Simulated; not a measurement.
# Br4Mg2Ca4C6Li2H2, PBE: a self-consistent calculation at fixed positions

Program: an electronic-structure code (development build), plane waves with its own PAW datasets. The cell is a stack of two films. It was generated, and needn't be a real material.

## Input

Lengths are in Å, energies in eV and positions fractional. Keys for the starting density, mixing and convergence are left out.

```yaml
crystal:
  lattice:
    - [8.744882, -0.116358, -0.088335]
    - [0.050933, -3.643075, -0.003149]
    - [-0.109399, 0.00891, 10.742617]
  atoms:
    - { symbol: Br, position: [0.036815, 0.738541, 0.129935] }
    - { symbol: Br, position: [0.291647, 0.240021, 0.35129] }
    - { symbol: Br, position: [0.633473, 0.744868, 0.091062] }
    - { symbol: Br, position: [0.884315, 0.233613, 0.31123] }
    - { symbol: Mg, position: [0.842529, 0.24069, 0.109055] }
    - { symbol: Mg, position: [0.087368, 0.742218, 0.329661] }
    - { symbol: Ca, position: [0.790435, 0.797309, 0.526429] }
    - { symbol: Ca, position: [0.105765, 0.805294, 0.710349] }
    - { symbol: Ca, position: [0.427354, 0.799871, 0.529445] }
    - { symbol: Ca, position: [0.608654, 0.796329, 0.849395] }
    - { symbol: C, position: [0.248176, 0.304285, 0.525929] }
    - { symbol: C, position: [0.606455, 0.302192, 0.667014] }
    - { symbol: C, position: [0.9658, 0.299899, 0.525493] }
    - { symbol: C, position: [0.108072, 0.305623, 0.897885] }
    - { symbol: C, position: [0.608773, 0.306786, 0.525404] }
    - { symbol: C, position: [0.107496, 0.30634, 0.526794] }
    - { symbol: Li, position: [0.857434, 0.301553, 0.781217] }
    - { symbol: Li, position: [0.357357, 0.295183, 0.781007] }
    - { symbol: H, position: [0.858005, 0.791994, 0.778318] }
    - { symbol: H, position: [0.356779, 0.798851, 0.778635] }
kpoints:
  mp_grid: { grid: [2, 5, 2], shift: [0.0, 0.0, 0.5] }
magnetization:
  spin_polarized: false
scf:
  occupations: { method: fermi_dirac }
  lower_state_search: "off"
hamiltonian:
  pseudopotentials: { kind: paw }
  xc: pbe
basis:
  ecutwfc: 420
```

## Result

- Free energy: -24188.1137 eV per cell, -1209.4057 eV per atom (its zero depends on the PAW datasets)
- Energy extrapolated to zero smearing: -24187.9681 eV per cell
- Valence electrons: 120
- k-points at the start of the run: 10
- Spin: not polarised

Electrons near each atom are the smooth valence density's integral over a sphere (radii in Å: Br 1.40, Mg 1.40, Ca 1.40, C 1.06, Li 1.40, H 0.66). The spheres may overlap, only waves up to 11 Å⁻¹ are summed, and the values aren't ionic charges.

| Atom | Electrons |
|---|---|
| Br 1 | 6.37 |
| Br 2 | 6.43 |
| Br 3 | 6.21 |
| Br 4 | 6.45 |
| Mg 5 | 9.42 |
| Mg 6 | 9.45 |
| Ca 7 | 8.74 |
| Ca 8 | 8.54 |
| Ca 9 | 8.77 |
| Ca 10 | 8.58 |
| C 11 | 4.58 |
| C 12 | 3.70 |
| C 13 | 4.41 |
| C 14 | 3.14 |
| C 15 | 3.83 |
| C 16 | 5.15 |
| Li 17 | 2.90 |
| Li 18 | 2.84 |
| H 19 | 0.66 |
| H 20 | 0.67 |

Long-wave Fourier components of the smooth valence density, as the integral over the cell of the density times exp(-iG·r), in electrons:

| h k l | d, Å | Re | Im |
|---|---|---|---|
| 0 0 1 | 10.741 | -21.4 | 1.75 |
| 1 0 0 | 8.741 | 16.2 | 6.27 |
| 1 0 -1 | 6.848 | -0.83 | 27.2 |
| 1 0 1 | 6.713 | 1.44 | -2.54 |
| 0 0 2 | 5.370 | 5.08 | -6.07 |
| 1 0 -2 | 4.618 | -21.6 | 8.37 |
| 1 0 2 | 4.535 | 2.43 | 4.89 |
| 2 0 0 | 4.370 | 3.08 | -9.20 |
| 2 0 -1 | 4.077 | -8.90 | -6.18 |
| 2 0 1 | 4.020 | 11.1 | -4.07 |
| 0 1 0 | 3.642 | 1.88 | 6.54 |
| 0 0 3 | 3.580 | -16.9 | -5.25 |
| 0 1 -1 | 3.450 | 4.87 | -2.55 |
| 0 1 1 | 3.448 | -4.96 | 0.14 |

This state isn't known to be the ground state.
